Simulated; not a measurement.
# K2Ru2As2O2, PBE with spin-orbit coupling: a self-consistent calculation at fixed positions

Program: an electronic-structure code (development build), plane waves with its own PAW datasets. The cell is a known structure type with other elements put in, at an estimated volume. It was generated, and needn't be a real material.

## Input

Lengths are in Å, energies in eV and positions fractional. Keys for the starting density, mixing and convergence are left out.

```yaml
crystal:
  lattice:
    - [4.258311, 0.0, 0.0]
    - [0.0, 4.258311, 0.0]
    - [0.0, 0.0, 8.538013]
  atoms:
    - { symbol: K, position: [0.25, 0.25, 0.13338] }
    - { symbol: K, position: [0.75, 0.75, 0.86662] }
    - { symbol: Ru, position: [0.75, 0.25, 0.5], spin: 2, spin_axis: [0.0, 0.0, 1.0] }
    - { symbol: Ru, position: [0.25, 0.75, 0.5], spin: -2, spin_axis: [0.0, 0.0, 1.0] }
    - { symbol: As, position: [0.25, 0.25, 0.6664] }
    - { symbol: As, position: [0.75, 0.75, 0.3336] }
    - { symbol: O, position: [0.75, 0.25, 0.0] }
    - { symbol: O, position: [0.25, 0.75, 0.0] }
kpoints:
  mp_grid: { grid: [4, 4, 2], shift: [0.5, 0.5, 0.5] }
magnetization:
  noncollinear: true
  spin_orbit: true
scf:
  occupations: { method: fermi_dirac }
hamiltonian:
  pseudopotentials: { kind: paw_fr }
  xc: pbe
basis:
  ecutwfc: 420
```

## Result

- Free energy: -25679.1010 eV per cell, -3209.8876 eV per atom (its zero depends on the PAW datasets)
- Energy extrapolated to zero smearing: -25678.9591 eV per cell
- Valence electrons: 92
- k-points at the start of the run: 32 (the crystal's symmetry wasn't imposed)
- Spin: spinor wavefunctions
- Total spin moment of the cell: about (0.0, -2.4, 0.0) μB

Electrons near each atom are the smooth valence density's integral over a sphere (radii in Å: K 1.40, Ru 1.40, As 1.40, O 0.95). The spheres may overlap, only waves up to 11 Å⁻¹ are summed, and the values aren't ionic charges. The spin moments are the program's own, under a smooth weight round each atom that overlaps its neighbours', so an atom can show some of a neighbour's spin and they needn't add up to the total.

| Atom | Electrons | Spin moment (x, y, z), μB |
|---|---|---|
| K 1 | 8.02 | 0.00, -0.05, 0.00 |
| K 2 | 8.02 | 0.00, -0.05, 0.00 |
| Ru 3 | 15.01 | 0.00, -0.10, 0.00 |
| Ru 4 | 15.01 | 0.00, -0.10, 0.00 |
| As 5 | 14.07 | 0.00, -0.01, 0.00 |
| As 6 | 14.07 | 0.00, -0.01, 0.00 |
| O 7 | 5.37 | 0.00, -0.97, 0.00 |
| O 8 | 5.37 | 0.00, -0.97, 0.00 |

Long-wave Fourier components of the smooth valence density, as its integral over the cell times exp(-iG·r), in electrons:

| h k l | d, Å | Re | Im |
|---|---|---|---|
| 0 0 1 | 8.538 | -21.3 | 0.00 |
| 0 0 2 | 4.269 | 21.8 | 0.00 |
| 0 1 1 | 3.811 | 10.7 | 0.00 |
| 0 1 -1 | 3.811 | -10.7 | 0.00 |
| 1 0 1 | 3.811 | 10.7 | 0.00 |
| 1 0 -1 | 3.811 | -10.7 | 0.00 |
| 0 1 2 | 3.015 | -27.6 | 0.00 |
| 0 1 -2 | 3.015 | 27.6 | 0.00 |
| 1 0 2 | 3.015 | -27.6 | 0.00 |
| 1 0 -2 | 3.015 | 27.6 | 0.00 |
| 1 1 0 | 3.011 | -2.00 | 0.00 |
| 1 -1 0 | 3.011 | 2.00 | 0.00 |
| 0 0 3 | 2.846 | 1.55 | 0.00 |
| 1 1 1 | 2.840 | -6.43 | 0.00 |

This state isn't known to be the ground state.
